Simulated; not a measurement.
# Ca2CuO3, r2SCAN +U with spin-orbit coupling: a self-consistent calculation at fixed positions

Program: an electronic-structure code (development build), plane waves with its own PAW datasets. The cell is strained, with displaced atoms. It was generated, and needn't be a real material.

## Input

Lengths are in Å, energies in eV and positions fractional. Keys for the starting density, mixing and convergence are left out.

```yaml
crystal:
  lattice:
    - [0.01973, 0.014644, 3.260255]
    - [0.013958, -3.772001, -0.016981]
    - [6.059477, 1.856075, -1.584589]
  atoms:
    - { symbol: Ca, position: [0.670325, 0.153607, 0.306163] }
    - { symbol: Ca, position: [0.333564, 0.864065, 0.70256] }
    - { symbol: Cu, position: [0.989362, 0.485523, 0.975563], spin: 1, spin_axis: [0.92759, 0.28413, -0.24257] }
    - { symbol: O, position: [0.846774, 0.312089, 0.674399] }
    - { symbol: O, position: [0.153141, 0.66822, 0.3288] }
    - { symbol: O, position: [0.986388, 0.990571, 0.994463] }
kpoints:
  mp_grid: { grid: [6, 5, 3], shift: [0.5, 0.0, 0.5] }
magnetization:
  noncollinear: true
  spin_orbit: true
scf:
  occupations: { method: fermi_dirac, width: 0.0399 }
hamiltonian:
  pseudopotentials: { kind: paw_fr }
  xc: r2scan
  hubbard:
    projectors: all-electron-ortho-atomic
    sites: [{ species: Cu, l: d, u_eff: 6.9 }]
basis:
  ecutwfc: 500
```

## Result

- Free energy: -11982.4677 eV per cell, -1997.0780 eV per atom (its zero depends on the PAW datasets)
- Energy extrapolated to zero smearing: -11982.4677 eV per cell
- Valence electrons: 57
- k-points at the start of the run: 90
- Spin: spinor wavefunctions
- Total spin moment of the cell: about (0.9, 0.3, -0.2) μB

Electrons near each atom are the smooth valence density's integral over a sphere (radii in Å: Ca 1.40, Cu 1.40, O 0.95). The spheres may overlap, only waves up to 11 Å⁻¹ are summed, and the values aren't ionic charges. The spin moments are the program's own, under a smooth weight round each atom that overlaps its neighbours', so an atom can show some of a neighbour's spin and they needn't add up to the total.

| Atom | Electrons | Spin moment (x, y, z), μB |
|---|---|---|
| Ca 1 | 8.60 | 0.01, 0.00, 0.00 |
| Ca 2 | 8.67 | 0.00, 0.00, 0.00 |
| Cu 3 | 19.36 | 0.65, 0.20, -0.17 |
| O 4 | 5.76 | 0.14, 0.04, -0.04 |
| O 5 | 5.68 | 0.09, 0.03, -0.02 |
| O 6 | 5.78 | 0.18, 0.06, -0.05 |

Eigenvalues of the Hubbard occupation matrices (spin and orbital together):

- Cu 3 3d: 0.37 0.97 0.98 0.99 1.00 1.00 1.00 1.00 1.00 1.00

Long-wave Fourier components of the smooth valence density, as its integral over the cell times exp(-iG·r), in electrons:

| h k l | d, Å | Re | Im |
|---|---|---|---|
| 0 0 1 | 6.076 | 12.3 | 3.04 |
| 0 1 0 | 3.610 | -6.82 | -1.80 |
| 0 1 -1 | 3.595 | -9.23 | 0.43 |
| 1 0 0 | 3.158 | 19.1 | 1.45 |
| 1 0 -1 | 3.139 | 15.8 | -1.10 |
| 0 0 2 | 3.038 | 4.06 | 5.33 |
| 0 1 1 | 2.771 | -10.4 | -1.68 |
| 0 1 -2 | 2.750 | -10.8 | 3.65 |
| 1 0 1 | 2.555 | 18.6 | 3.10 |
| 1 0 -2 | 2.525 | 17.7 | -2.87 |
| 1 -1 0 | 2.478 | -26.3 | 0.50 |
| 1 1 -1 | 2.455 | -26.3 | 0.18 |
| 1 -1 1 | 2.298 | -2.51 | -1.52 |
| 1 -1 -1 | 2.291 | -2.83 | 2.09 |

This state isn't known to be the ground state.
